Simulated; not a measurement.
# Te6Cr2P2, r2SCAN: a self-consistent calculation at fixed positions

Program: an electronic-structure code (development build), plane waves with its own PAW datasets. The cell is a slab in vacuum. It was generated, and needn't be a real material.

## Input

Lengths are in Å, energies in eV and positions fractional. Keys for the starting density, mixing and convergence are left out.

```yaml
crystal:
  lattice:
    - [11.768442, 0.0, 0.0]
    - [1.998422, -7.730841, 0.0]
    - [0.0, 0.0, 19.41046507]
  atoms:
    - { symbol: Te, position: [0.136408, 0.272702, 0.43790811] }
    - { symbol: Te, position: [0.809369, 0.316954, 0.46204168] }
    - { symbol: Te, position: [0.504045, 0.282618, 0.44117622] }
    - { symbol: Te, position: [0.07645, 0.805454, 0.47625579] }
    - { symbol: Te, position: [0.405896, 0.768817, 0.46368073] }
    - { symbol: Te, position: [0.703107, 0.804111, 0.49016981] }
    - { symbol: Cr, position: [0.014557, 0.137383, 0.54422677], spin: 3.0 }
    - { symbol: Cr, position: [0.674314, 0.146918, 0.55082173], spin: 3.0 }
    - { symbol: P, position: [0.343175, 0.000939, 0.56209189] }
    - { symbol: P, position: [0.313942, 0.267243, 0.50934688] }
kpoints:
  mp_grid: { grid: [2, 3, 1], shift: [0.5, 0.5, 0.0] }
magnetization:
  spin_polarized: true
scf:
  occupations: { method: fermi_dirac, width: 0.0499 }
hamiltonian:
  pseudopotentials: { kind: paw }
  xc: r2scan
efield:
  axis: 3
  dipole_correction: true
  amplitude: 0.104
basis:
  ecutwfc: 500
```

## Result

- Free energy: -50245.2214 eV per cell, -5024.5221 eV per atom (its zero depends on the PAW datasets)
- Energy extrapolated to zero smearing: -50245.1984 eV per cell
- Valence electrons: 134
- k-points at the start of the run: 3
- Spin: collinear
- Total spin moment of the cell: about 6.0 μB

Electrons near each atom are the smooth valence density's integral over a sphere (radii in Å: Te 1.40, Cr 1.40, P 1.39). The spheres may overlap, only waves up to 11 Å⁻¹ are summed, and the values aren't ionic charges. The spin moments are the program's own, from other spheres that don't overlap.

| Atom | Electrons | Spin moment, μB |
|---|---|---|
| Te 1 | 14.02 | -0.20 |
| Te 2 | 13.96 | -0.45 |
| Te 3 | 13.95 | 0.01 |
| Te 4 | 13.88 | -0.59 |
| Te 5 | 13.85 | 0.26 |
| Te 6 | 13.87 | -0.40 |
| Cr 7 | 12.71 | 3.96 |
| Cr 8 | 12.70 | 4.00 |
| P 9 | 4.14 | -0.33 |
| P 10 | 4.36 | 0.06 |

Long-wave Fourier components of the smooth valence density, as its integral over the cell times exp(-iG·r), in electrons:

| h k l | d, Å | Re | Im |
|---|---|---|---|
| 0 0 1 | 19.410 | -127 | -12.2 |
| 1 0 0 | 11.394 | -0.39 | 4.71 |
| 1 0 1 | 9.826 | -4.51 | -3.15 |
| 1 0 -1 | 9.826 | 4.51 | -7.32 |
| 0 0 2 | 9.705 | 108 | 22.1 |
| 0 1 0 | 7.731 | 20.5 | -24.1 |
| 1 0 2 | 7.388 | 9.17 | 2.58 |
| 1 0 -2 | 7.388 | -7.17 | 10.5 |
| 1 1 0 | 7.303 | 10.9 | -6.78 |
| 0 1 1 | 7.182 | -21.2 | 29.0 |
| 0 1 -1 | 7.182 | -18.1 | 13.3 |
| 1 1 1 | 6.835 | -11.9 | 7.89 |
| 1 1 -1 | 6.835 | -9.43 | 4.98 |
| 0 0 3 | 6.470 | -80.7 | -28.1 |

This state isn't known to be the ground state.
